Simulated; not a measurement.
# Na2Au2O4, HSE06: a self-consistent calculation at fixed positions

Program: an electronic-structure code (development build), plane waves with its own PAW datasets. The cell is strained, with displaced atoms. It was generated, and needn't be a real material.

## Input

Lengths are in Å, energies in eV and positions fractional. Keys for the starting density, mixing and convergence are left out.

```yaml
crystal:
  lattice:
    - [3.902823, 0.001925, -0.019891]
    - [1.948602, -5.818386, 0.006002]
    - [0.029027, 0.015944, -5.565673]
  atoms:
    - { symbol: Na, position: [0.339351, 0.380634, 0.763231] }
    - { symbol: Na, position: [0.682603, 0.623693, 0.238704] }
    - { symbol: Au, position: [0.036798, 0.011698, 0.766706] }
    - { symbol: Au, position: [0.048057, 0.972364, 0.261218] }
    - { symbol: O, position: [0.088808, 0.784703, 0.997396] }
    - { symbol: O, position: [0.888916, 0.236323, 0.497673] }
    - { symbol: O, position: [0.889757, 0.238962, 0.981813] }
    - { symbol: O, position: [0.098996, 0.789988, 0.494206] }
kpoints:
  mp_grid: { grid: [4, 2, 2], shift: [0, 0, 0] }
magnetization:
  spin_polarized: false
scf:
  occupations: { method: fermi_dirac, width: 0.0747 }
hamiltonian:
  pseudopotentials: { kind: paw }
  xc: hse06
basis:
  ecutwfc: 420
```

## Result

The hybrid ran on the mesh above. Its free energy and density were then corrected to a 5×3×3 mesh, by adding the change that a PBE run showed between the two meshes.

- Free energy: -31538.2298 eV per cell, -3942.2787 eV per atom (its zero depends on the PAW datasets)
- Valence electrons: 80
- k-points at the start of the run: 12
- Spin: not polarised

Electrons near each atom are the smooth valence density's integral over a sphere (radii in Å: Na 1.40, Au 1.40, O 0.95). The spheres may overlap, only waves up to 11 Å⁻¹ are summed, and the values aren't ionic charges.

| Atom | Electrons |
|---|---|
| Na 1 | 8.28 |
| Na 2 | 8.26 |
| Au 3 | 18.93 |
| Au 4 | 19.08 |
| O 5 | 5.88 |
| O 6 | 5.68 |
| O 7 | 5.81 |
| O 8 | 5.98 |

Long-wave Fourier components of the smooth valence density, as its integral over the cell times exp(-iG·r), in electrons:

| h k l | d, Å | Re | Im |
|---|---|---|---|
| 0 1 0 | 5.819 | 24.3 | 1.38 |
| 0 0 1 | 5.565 | 1.73 | 0.41 |
| 0 1 -1 | 4.033 | -14.8 | -0.26 |
| 0 1 1 | 4.011 | 13.6 | -0.28 |
| 1 0 0 | 3.701 | 35.1 | -5.76 |
| 1 1 0 | 3.699 | 36.6 | -5.85 |
| 1 0 1 | 3.099 | 10.7 | -0.20 |
| 1 1 1 | 3.092 | -10.8 | 0.91 |
| 1 1 -1 | 3.069 | 10.2 | -0.73 |
| 1 0 -1 | 3.066 | -10.5 | 0.49 |
| 0 2 0 | 2.910 | 5.60 | 4.86 |
| 0 0 2 | 2.783 | -17.0 | 5.51 |
| 1 -1 0 | 2.753 | 24.2 | -8.26 |
| 1 2 0 | 2.750 | 21.8 | -3.50 |

This state isn't known to be the ground state.
